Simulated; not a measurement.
# F6NaNiLu2, r2SCAN: a self-consistent calculation at fixed positions

Program: an electronic-structure code (development build), plane waves with its own PAW datasets. The cell is a known structure type with other elements put in, at an estimated volume. It was generated, and needn't be a real material.

## Input

Lengths are in Å, energies in eV and positions fractional. Keys for the starting density, mixing and convergence are left out.

```yaml
crystal:
  lattice:
    - [0.0, 3.92701986, 3.92701986]
    - [3.92701986, 0.0, 3.92701986]
    - [3.92701986, 3.92701986, 0.0]
  atoms:
    - { symbol: F, position: [0.785, 0.215, 0.215] }
    - { symbol: F, position: [0.215, 0.785, 0.215] }
    - { symbol: F, position: [0.215, 0.785, 0.785] }
    - { symbol: F, position: [0.785, 0.215, 0.785] }
    - { symbol: F, position: [0.215, 0.215, 0.785] }
    - { symbol: F, position: [0.785, 0.785, 0.215] }
    - { symbol: Na, position: [0.5, 0.5, 0.5] }
    - { symbol: Ni, position: [0.0, 0.0, 0.0] }
    - { symbol: Lu, position: [0.25, 0.25, 0.25] }
    - { symbol: Lu, position: [0.75, 0.75, 0.75] }
kpoints:
  mp_grid: { grid: [4, 4, 4], shift: [0.0, 0.0, 0.0] }
magnetization:
  spin_polarized: false
scf:
  occupations: { method: fermi_dirac, width: 0.0564 }
  lower_state_search: "off"
hamiltonian:
  pseudopotentials: { kind: paw }
  xc: r2scan
basis:
  ecutwfc: 500
```

## Result

- Free energy: -41678.2312 eV per cell, -4167.8231 eV per atom (its zero depends on the PAW datasets)
- Energy extrapolated to zero smearing: -41678.1914 eV per cell
- Valence electrons: 119
- k-points at the start of the run: 8
- Spin: not polarised

Electrons near each atom are the smooth valence density's integral over a sphere (radii in Å: F 0.96, Na 1.40, Ni 1.38, Lu 1.40). The spheres may overlap, only waves up to 11 Å⁻¹ are summed, and the values aren't ionic charges.

| Atom | Electrons |
|---|---|
| F 1 | 6.85 |
| F 2 | 6.85 |
| F 3 | 6.85 |
| F 4 | 6.85 |
| F 5 | 6.85 |
| F 6 | 6.85 |
| Na 7 | 8.66 |
| Ni 8 | 22.17 |
| Lu 9 | 22.66 |
| Lu 10 | 22.66 |

Long-wave Fourier components of the smooth valence density, as its integral over the cell times exp(-iG·r), in electrons:

| h k l | d, Å | Re | Im |
|---|---|---|---|
| 0 1 0 | 4.535 | 16.2 | 0.00 |
| 1 0 0 | 4.535 | 16.2 | 0.00 |
| 0 0 1 | 4.535 | 16.2 | 0.00 |
| 1 1 1 | 4.535 | 16.2 | 0.00 |
| 1 1 0 | 3.927 | -3.33 | 0.00 |
| 0 1 1 | 3.927 | -3.33 | 0.00 |
| 1 0 1 | 3.927 | -3.33 | 0.00 |
| 1 -1 0 | 2.777 | 43.7 | 0.00 |
| 0 1 -1 | 2.777 | 43.7 | 0.00 |
| 1 0 -1 | 2.777 | 43.7 | 0.00 |
| 1 2 1 | 2.777 | 43.7 | 0.00 |
| 2 1 1 | 2.777 | 43.7 | 0.00 |
| 1 1 2 | 2.777 | 43.7 | 0.00 |
| 0 2 1 | 2.368 | 4.34 | 0.00 |

This state isn't known to be the ground state.
